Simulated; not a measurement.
# F2O2KAm, r2SCAN +U: a self-consistent calculation at fixed positions

Program: an electronic-structure code (development build), plane waves with its own PAW datasets. The cell matches entry 4124620 of the Crystallography Open Database, at 1.044 times its volume per atom.

## Input

Lengths are in Å, energies in eV and positions fractional. Keys for the starting density, mixing and convergence are left out.

```yaml
crystal:
  lattice:
    - [1.331234, -4.066894, 0.0]
    - [0.0, 2.251324, -3.639143]
    - [5.546538, 4.066894, 0.0]
  atoms:
    - { symbol: F, position: [0.356, 0.644, 0.068] }
    - { symbol: F, position: [0.644, 0.356, 0.932] }
    - { symbol: O, position: [0.102, 0.898, 0.306] }
    - { symbol: O, position: [0.898, 0.102, 0.694] }
    - { symbol: K, position: [0.5, 0.5, 0.5] }
    - { symbol: Am, position: [0.0, 0.0, 0.0], spin: 6.0 }
kpoints:
  mp_grid: { grid: [5, 5, 3], shift: [0.5, 0.5, 0.0] }
magnetization:
  spin_polarized: true
scf:
  occupations: { method: fermi_dirac, width: 0.0326 }
hamiltonian:
  pseudopotentials: { kind: paw }
  xc: r2scan
  hubbard:
    projectors: all-electron-ortho-atomic
    sites:
      - { species: Am, l: f, u_eff: 3.06 }
      - { species: O, l: p, u_eff: 6.26 }
    double_counting: amf
basis:
  ecutwfc: 500
```

## Result

- Free energy: -19929.4201 eV per cell, -3321.5700 eV per atom (its zero depends on the PAW datasets)
- Energy extrapolated to zero smearing: -19929.4201 eV per cell
- Valence electrons: 52
- k-points at the start of the run: 38 (the crystal's symmetry wasn't imposed)
- Spin: collinear
- Total spin moment of the cell: about 0.0 μB

Electrons near each atom are the smooth valence density's integral over a sphere (radii in Å: F 0.96, O 0.95, K 1.40, Am 1.40). The spheres may overlap, only waves up to 11 Å⁻¹ are summed, and the values aren't ionic charges. The spin moments are the program's own, from other spheres that don't overlap.

| Atom | Electrons | Spin moment, μB |
|---|---|---|
| F 1 | 6.74 | 0.00 |
| F 2 | 6.74 | 0.00 |
| O 3 | 5.61 | 0.27 |
| O 4 | 5.61 | -0.27 |
| K 5 | 7.86 | 0.00 |
| Am 6 | 14.60 | 0.00 |

Long-wave Fourier components of the smooth valence density, as the integral over the cell of the density times exp(-iG·r), in electrons:

| h k l | d, Å | Re | Im |
|---|---|---|---|
| 0 0 1 | 6.419 | 14.7 | 0.00 |
| 0 1 0 | 3.639 | 4.84 | 0.00 |
| 1 0 0 | 3.639 | 4.85 | -0.01 |
| 1 -1 -1 | 3.639 | 4.85 | -0.01 |
| 0 1 1 | 3.459 | 15.5 | 0.00 |
| 1 0 -1 | 3.459 | 15.5 | 0.02 |
| 1 -1 0 | 3.459 | 15.5 | 0.02 |
| 0 0 2 | 3.209 | 14.7 | 0.00 |
| 0 1 -1 | 2.937 | -3.82 | 0.00 |
| 1 0 1 | 2.937 | -3.84 | 0.03 |
| 1 -1 -2 | 2.937 | -3.84 | 0.03 |
| 0 1 2 | 2.670 | -3.37 | 0.00 |
| 1 -1 1 | 2.670 | -3.40 | -0.01 |
| 1 0 -2 | 2.670 | -3.40 | -0.01 |

This state isn't known to be the ground state. An open f shell has many self-consistent states, and a run often ends in a higher one.
